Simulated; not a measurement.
# U2Mn4, PBE: a self-consistent calculation at fixed positions

Program: an electronic-structure code (development build), plane waves with its own PAW datasets. The cell matches entry 1538764 of the Crystallography Open Database, at 1.016 times its volume per atom.

## Input

Lengths are in Å, energies in eV and positions fractional. Keys for the starting density, mixing and convergence are left out.

```yaml
crystal:
  lattice:
    - [0.0, 3.60097767, 3.60097767]
    - [3.60097767, 0.0, 3.60097767]
    - [3.60097767, 3.60097767, 0.0]
  atoms:
    - { symbol: U, position: [0.0, 0.0, 0.0] }
    - { symbol: U, position: [0.25, 0.25, 0.25] }
    - { symbol: Mn, position: [0.625, 0.625, 0.625] }
    - { symbol: Mn, position: [0.125, 0.625, 0.625] }
    - { symbol: Mn, position: [0.625, 0.625, 0.125] }
    - { symbol: Mn, position: [0.625, 0.125, 0.625] }
kpoints:
  mp_grid: { grid: [4, 4, 4], shift: [0.0, 0.0, 0.0] }
magnetization:
  spin_polarized: true
scf:
  occupations: { method: fermi_dirac, width: 0.1165 }
hamiltonian:
  pseudopotentials: { kind: paw }
  xc: pbe
basis:
  ecutwfc: 420
```

## Result

- Free energy: -43776.6534 eV per cell, -7296.1089 eV per atom (its zero depends on the PAW datasets)
- Energy extrapolated to zero smearing: -43776.4155 eV per cell
- Valence electrons: 88
- k-points at the start of the run: 8
- Spin: collinear
- Total spin moment of the cell: about 3.8 μB

Electrons near each atom are the smooth valence density's integral over a sphere (radii in Å: U 1.40, Mn 1.40). The spheres may overlap, only waves up to 11 Å⁻¹ are summed, and the values aren't ionic charges. The spin moments are the program's own, from other spheres that don't overlap.

| Atom | Electrons | Spin moment, μB |
|---|---|---|
| U 1 | 11.16 | -1.46 |
| U 2 | 11.16 | -1.46 |
| Mn 3 | 14.87 | 1.79 |
| Mn 4 | 14.87 | 1.79 |
| Mn 5 | 14.87 | 1.79 |
| Mn 6 | 14.87 | 1.79 |

Long-wave Fourier components of the smooth valence density, as the integral over the cell of the density times exp(-iG·r), in electrons:

| h k l | d, Å | Re | Im |
|---|---|---|---|
| 0 1 0 | 4.158 | -8.95 | 8.95 |
| 1 0 0 | 4.158 | -8.95 | 8.95 |
| 1 1 1 | 4.158 | -8.95 | -8.95 |
| 0 0 1 | 4.158 | -8.95 | 8.95 |
| 1 -1 0 | 2.546 | 7.82 | 0.00 |
| 1 2 1 | 2.546 | 7.82 | 0.00 |
| 2 1 1 | 2.546 | 7.82 | 0.00 |
| 0 1 -1 | 2.546 | 7.82 | 0.00 |
| 1 0 -1 | 2.546 | 7.82 | 0.00 |
| 1 1 2 | 2.546 | 7.82 | 0.00 |
| 0 2 1 | 2.171 | 14.0 | 14.0 |
| 1 1 -1 | 2.171 | 14.0 | -14.0 |
| 1 2 0 | 2.171 | 14.0 | 14.0 |
| 1 -1 1 | 2.171 | 14.0 | -14.0 |

This state isn't known to be the ground state. An open f shell has many self-consistent states, and a run often ends in a higher one.
